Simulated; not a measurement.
# LaSb2, r2SCAN: a self-consistent calculation at fixed positions

Program: an electronic-structure code (development build), plane waves with its own PAW datasets. The cell is a known structure type with other elements put in, then strained and with its atoms displaced. It was generated, and needn't be a real material.

## Input

Lengths are in Å, energies in eV and positions fractional. Keys for the starting density, mixing and convergence are left out.

```yaml
crystal:
  lattice:
    - [2.147674, 3.514185, -0.036628]
    - [-2.068245, 3.468327, 0.00378]
    - [-0.049558, -0.023258, 5.179318]
  atoms:
    - { symbol: La, position: [0.972542, 0.989507, 0.015572] }
    - { symbol: Sb, position: [0.266421, 0.334477, 0.452696] }
    - { symbol: Sb, position: [0.688532, 0.588575, 0.473247] }
kpoints:
  mp_grid: { grid: [5, 5, 4], shift: [0.5, 0.5, 0.5] }
magnetization:
  spin_polarized: false
scf:
  occupations: { method: fermi_dirac }
  lower_state_search: "off"
hamiltonian:
  pseudopotentials: { kind: paw }
  xc: r2scan
basis:
  ecutwfc: 500
```

## Result

- Free energy: -19257.5479 eV per cell, -6419.1826 eV per atom (its zero depends on the PAW datasets)
- Energy extrapolated to zero smearing: -19257.5229 eV per cell
- Valence electrons: 41
- k-points at the start of the run: 50
- Spin: not polarised

Electrons near each atom are the smooth valence density's integral over a sphere (radii in Å: La 1.40, Sb 1.40). The spheres may overlap, only waves up to 11 Å⁻¹ are summed, and the values aren't ionic charges.

| Atom | Electrons |
|---|---|
| La 1 | 8.28 |
| Sb 2 | 14.05 |
| Sb 3 | 14.04 |

Long-wave Fourier components of the smooth valence density, as its integral over the cell times exp(-iG·r), in electrons:

| h k l | d, Å | Re | Im |
|---|---|---|---|
| 0 0 1 | 5.178 | -16.3 | -6.43 |
| 1 0 0 | 3.644 | 0.28 | 0.20 |
| 0 1 0 | 3.573 | -8.65 | -3.08 |
| 1 1 0 | 3.490 | -4.93 | -2.78 |
| 1 0 -1 | 3.010 | 9.21 | 0.64 |
| 0 1 1 | 2.957 | 14.0 | 5.06 |
| 1 0 1 | 2.951 | 6.70 | 1.36 |
| 0 1 -1 | 2.925 | 16.7 | 0.77 |
| 1 1 -1 | 2.906 | 11.6 | 2.49 |
| 1 1 1 | 2.883 | 11.8 | 6.22 |
| 0 0 2 | 2.589 | 16.7 | 6.26 |
| 1 0 -2 | 2.132 | -2.61 | 2.03 |
| 0 1 2 | 2.108 | -3.98 | -5.03 |
| 1 -1 0 | 2.107 | 12.5 | -0.90 |

This state isn't known to be the ground state.
